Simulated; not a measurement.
# B2Cl8Yb2, a composed functional +U: a self-consistent calculation at fixed positions

Program: an electronic-structure code (development build), plane waves with its own PAW datasets. The cell is a known structure type with other elements put in, at an estimated volume. It was generated, and needn't be a real material.

## Input

Lengths are in Å, energies in eV and positions fractional. Keys for the starting density, mixing and convergence are left out.

```yaml
crystal:
  lattice:
    - [0.0, 6.4501579, 0.0]
    - [6.4501579, 0.0, 0.0]
    - [3.22507946, 3.22507946, -7.17219798]
  atoms:
    - { symbol: B, position: [0.375, 0.125, 0.75] }
    - { symbol: B, position: [0.625, 0.875, 0.25] }
    - { symbol: Cl, position: [0.7084, 0.3717, 0.5796] }
    - { symbol: Cl, position: [0.8717, 0.712, 0.0796] }
    - { symbol: Cl, position: [0.212, 0.0487, 0.5796] }
    - { symbol: Cl, position: [0.5487, 0.2084, 0.0796] }
    - { symbol: Cl, position: [0.2916, 0.6283, 0.4204] }
    - { symbol: Cl, position: [0.1283, 0.288, 0.9204] }
    - { symbol: Cl, position: [0.788, 0.9513, 0.4204] }
    - { symbol: Cl, position: [0.4513, 0.7916, 0.9204] }
    - { symbol: Yb, position: [0.875, 0.625, 0.75] }
    - { symbol: Yb, position: [0.125, 0.375, 0.25] }
kpoints:
  mp_grid: { grid: [3, 3, 3], shift: [0.0, 0.0, 0.0] }
magnetization:
  spin_polarized: false
scf:
  occupations: { method: cold, width: 0.0507 }
hamiltonian:
  pseudopotentials: { kind: paw }
  xc: { exchange: { b88: 0.37, pbe: 0.63 }, correlation: lyp }
  hubbard: { projectors: atomic, sites: [{ species: Yb, l: f, u_eff: 4.54 }] }
basis:
  ecutwfc: 420
```

## Result

- Free energy: -36574.2145 eV per cell, -3047.8512 eV per atom (its zero depends on the PAW datasets)
- Energy extrapolated to zero smearing: -36574.2145 eV per cell
- Valence electrons: 110
- k-points at the start of the run: 6
- Spin: not polarised

Electrons near each atom are the smooth valence density's integral over a sphere (radii in Å: B 1.15, Cl 1.28, Yb 1.40). The spheres may overlap, only waves up to 11 Å⁻¹ are summed, and the values aren't ionic charges.

| Atom | Electrons |
|---|---|
| B 1 | 2.11 |
| B 2 | 2.11 |
| Cl 3 | 6.17 |
| Cl 4 | 6.17 |
| Cl 5 | 6.17 |
| Cl 6 | 6.17 |
| Cl 7 | 6.17 |
| Cl 8 | 6.17 |
| Cl 9 | 6.17 |
| Cl 10 | 6.17 |
| Yb 11 | 21.96 |
| Yb 12 | 21.96 |

Eigenvalues of the Hubbard occupation matrices (for one spin):

- Yb 11 4f: 0.99 1.00 1.00 1.00 1.00 1.00 1.00
- Yb 12 4f: 0.99 1.00 1.00 1.00 1.00 1.00 1.00

Long-wave Fourier components of the smooth valence density, as its integral over the cell times exp(-iG·r), in electrons:

| h k l | d, Å | Re | Im |
|---|---|---|---|
| 0 1 0 | 5.883 | -23.3 | 0.00 |
| 1 0 0 | 5.883 | 23.3 | 0.00 |
| 0 1 1 | 5.883 | -23.3 | 0.00 |
| 1 0 1 | 5.883 | -23.3 | 0.00 |
| 1 1 0 | 3.849 | -40.4 | 0.00 |
| 1 1 2 | 3.849 | 40.4 | 0.00 |
| 1 -1 1 | 3.849 | 40.4 | 0.00 |
| 1 -1 -1 | 3.849 | -40.4 | 0.00 |
| 0 1 2 | 3.841 | 17.6 | 0.00 |
| 0 1 -1 | 3.841 | 17.6 | 0.00 |
| 1 0 2 | 3.841 | -17.6 | 0.00 |
| 1 0 -1 | 3.841 | 17.6 | 0.00 |
| 0 0 2 | 3.586 | -20.4 | 0.00 |
| 0 2 1 | 3.225 | 14.7 | 0.00 |

This state isn't known to be the ground state.
